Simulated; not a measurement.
# Mg4In2, a composed functional: a self-consistent calculation at fixed positions

Program: an electronic-structure code (development build), plane waves with its own PAW datasets. The cell is disordered. It was generated, and needn't be a real material.

## Input

Lengths are in Å, energies in eV and positions fractional. Keys for the starting density, mixing and convergence are left out.

```yaml
crystal:
  lattice:
    - [4.753957, -0.741106, 0.144299]
    - [0.240443, 5.063402, 0.049442]
    - [0.525239, 0.098487, 4.818538]
  atoms:
    - { symbol: Mg, position: [0.036963, 0.958016, 0.106853] }
    - { symbol: Mg, position: [0.820743, 0.975678, 0.644596] }
    - { symbol: In, position: [0.951782, 0.437684, 0.88056] }
    - { symbol: In, position: [0.55983, 0.39874, 0.505279] }
    - { symbol: Mg, position: [0.457817, 0.642394, 0.014663] }
    - { symbol: Mg, position: [0.333971, 0.863549, 0.509166] }
kpoints:
  mp_grid: { grid: [4, 4, 4], shift: [0.5, 0.5, 0.0] }
magnetization:
  spin_polarized: false
scf:
  occupations: { method: methfessel_paxton, width: 0.2841 }
  lower_state_search: "off"
hamiltonian:
  pseudopotentials: { kind: paw }
  xc: { exchange: { slater: 0.28, rpbe: 0.72 }, correlation: vwn5 }
basis:
  ecutwfc: 420
```

## Result

- Free energy: -18920.9886 eV per cell, -3153.4981 eV per atom (its zero depends on the PAW datasets)
- Energy extrapolated to zero smearing: -18920.9865 eV per cell
- Valence electrons: 66
- k-points at the start of the run: 32
- Spin: not polarised

Electrons near each atom are the smooth valence density's integral over a sphere (radii in Å: Mg 1.40, In 1.40). The spheres may overlap, only waves up to 11 Å⁻¹ are summed, and the values aren't ionic charges.

| Atom | Electrons |
|---|---|
| Mg 1 | 9.19 |
| Mg 2 | 9.35 |
| In 3 | 11.76 |
| In 4 | 11.71 |
| Mg 5 | 9.28 |
| Mg 6 | 9.31 |

Long-wave Fourier components of the smooth valence density, as the integral over the cell of the density times exp(-iG·r), in electrons:

| h k l | d, Å | Re | Im |
|---|---|---|---|
| 0 1 0 | 5.034 | -1.05 | 6.53 |
| 0 0 1 | 4.798 | -1.37 | 8.45 |
| 1 0 0 | 4.740 | -0.30 | 2.96 |
| 1 -1 0 | 3.663 | 2.47 | 1.66 |
| 1 0 1 | 3.633 | 6.34 | 1.55 |
| 0 1 1 | 3.564 | -4.57 | 0.17 |
| 0 1 -1 | 3.390 | -10.3 | 7.04 |
| 1 1 0 | 3.272 | 19.5 | -7.16 |
| 1 0 -1 | 3.161 | 21.0 | -5.53 |
| 1 -1 1 | 3.016 | -3.74 | 2.09 |
| 1 1 1 | 2.881 | -5.59 | -13.5 |
| 1 -1 -1 | 2.817 | 8.99 | 14.1 |
| 1 1 -1 | 2.555 | -0.70 | 0.11 |
| 0 2 0 | 2.517 | 15.8 | 15.8 |

This state isn't known to be the ground state.
